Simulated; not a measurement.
# O12Cu4Ge4, PBE +U: a self-consistent calculation at fixed positions

Program: an electronic-structure code (development build), plane waves with its own PAW datasets. The cell matches entry 1520902 of the Crystallography Open Database, at 1.047 times its volume per atom.

## Input

Lengths are in Å, energies in eV and positions fractional. Keys for the starting density, mixing and convergence are left out.

```yaml
crystal:
  lattice:
    - [4.79528594, 0.0, 0.0]
    - [0.0, 16.03079433, 0.0]
    - [0.0, 0.0, 2.95873296]
  atoms:
    - { symbol: O, position: [0.2672, 0.03765, 0.5] }
    - { symbol: O, position: [0.2672, 0.53765, 0.5] }
    - { symbol: O, position: [0.7328, 0.46235, 0.5] }
    - { symbol: O, position: [0.7328, 0.96235, 0.5] }
    - { symbol: O, position: [0.2672, 0.21235, 0.5] }
    - { symbol: O, position: [0.2672, 0.71235, 0.5] }
    - { symbol: O, position: [0.7328, 0.28765, 0.5] }
    - { symbol: O, position: [0.7328, 0.78765, 0.5] }
    - { symbol: Cu, position: [0.5, 0.0, 0.0] }
    - { symbol: Cu, position: [0.5, 0.5, 0.0] }
    - { symbol: Cu, position: [0.5, 0.25, 0.0] }
    - { symbol: Cu, position: [0.5, 0.75, 0.0] }
    - { symbol: Ge, position: [0.0515, 0.125, 0.5] }
    - { symbol: Ge, position: [0.0515, 0.625, 0.5] }
    - { symbol: Ge, position: [0.9485, 0.375, 0.5] }
    - { symbol: Ge, position: [0.9485, 0.875, 0.5] }
    - { symbol: O, position: [0.8425, 0.125, 0.0] }
    - { symbol: O, position: [0.8425, 0.625, 0.0] }
    - { symbol: O, position: [0.1575, 0.375, 0.0] }
    - { symbol: O, position: [0.1575, 0.875, 0.0] }
kpoints:
  mp_grid: { grid: [4, 2, 6], shift: [0.0, 0.5, 0.5] }
magnetization:
  spin_polarized: true
scf:
  occupations: { method: gaussian, width: 0.2343 }
hamiltonian:
  pseudopotentials: { kind: paw }
  xc: pbe
  hubbard:
    projectors: atomic
    sites: [{ species: Cu, l: d, u: 4.98, j: 0.44 }]
basis:
  ecutwfc: 420
```

## Result

- Free energy: -50479.7971 eV per cell, -2523.9899 eV per atom (its zero depends on the PAW datasets)
- Energy extrapolated to zero smearing: -50479.7969 eV per cell
- Valence electrons: 204
- k-points at the start of the run: 24 (the crystal's symmetry wasn't imposed)
- Spin: collinear

Electrons near each atom are the smooth valence density's integral over a sphere (radii in Å: O 0.95, Cu 1.40, Ge 1.40). The spheres may overlap, only waves up to 11 Å⁻¹ are summed, and the values aren't ionic charges. The spin moments are the program's own, from other spheres that don't overlap.

| Atom | Electrons | Spin moment, μB |
|---|---|---|
| O 1 | 5.77 | 0.13 |
| O 2 | 5.77 | 0.13 |
| O 3 | 5.77 | 0.13 |
| O 4 | 5.77 | 0.13 |
| O 5 | 5.77 | -0.13 |
| O 6 | 5.77 | -0.13 |
| O 7 | 5.77 | -0.13 |
| O 8 | 5.77 | -0.13 |
| Cu 9 | 18.94 | 0.65 |
| Cu 10 | 18.94 | 0.65 |
| Cu 11 | 18.94 | -0.65 |
| Cu 12 | 18.94 | -0.65 |
| Ge 13 | 14.90 | 0.00 |
| Ge 14 | 14.90 | 0.00 |
| Ge 15 | 14.90 | 0.00 |
| Ge 16 | 14.90 | 0.00 |
| O 17 | 5.78 | 0.00 |
| O 18 | 5.78 | 0.00 |
| O 19 | 5.78 | 0.00 |
| O 20 | 5.78 | 0.00 |

Long-wave Fourier components of the smooth valence density, as its integral over the cell times exp(-iG·r), in electrons:

| h k l | d, Å | Re | Im |
|---|---|---|---|
| 1 0 0 | 4.795 | -16.1 | 0.00 |
| 1 2 0 | 4.115 | -15.5 | 0.00 |
| 1 -2 0 | 4.115 | 15.5 | 0.00 |
| 0 4 0 | 4.008 | 24.5 | 0.00 |
| 1 4 0 | 3.075 | -107 | 0.00 |
| 1 -4 0 | 3.075 | -107 | 0.00 |
| 0 0 1 | 2.959 | 2.08 | 0.00 |
| 1 0 1 | 2.518 | -73.6 | 0.00 |
| 1 0 -1 | 2.518 | -73.6 | 0.00 |
| 1 2 1 | 2.402 | 37.3 | 0.00 |
| 1 2 -1 | 2.402 | 37.3 | 0.00 |
| 1 -2 1 | 2.402 | -37.3 | 0.00 |
| 1 -2 -1 | 2.402 | -37.3 | 0.00 |
| 2 0 0 | 2.398 | 43.0 | 0.00 |

This state isn't known to be the ground state.
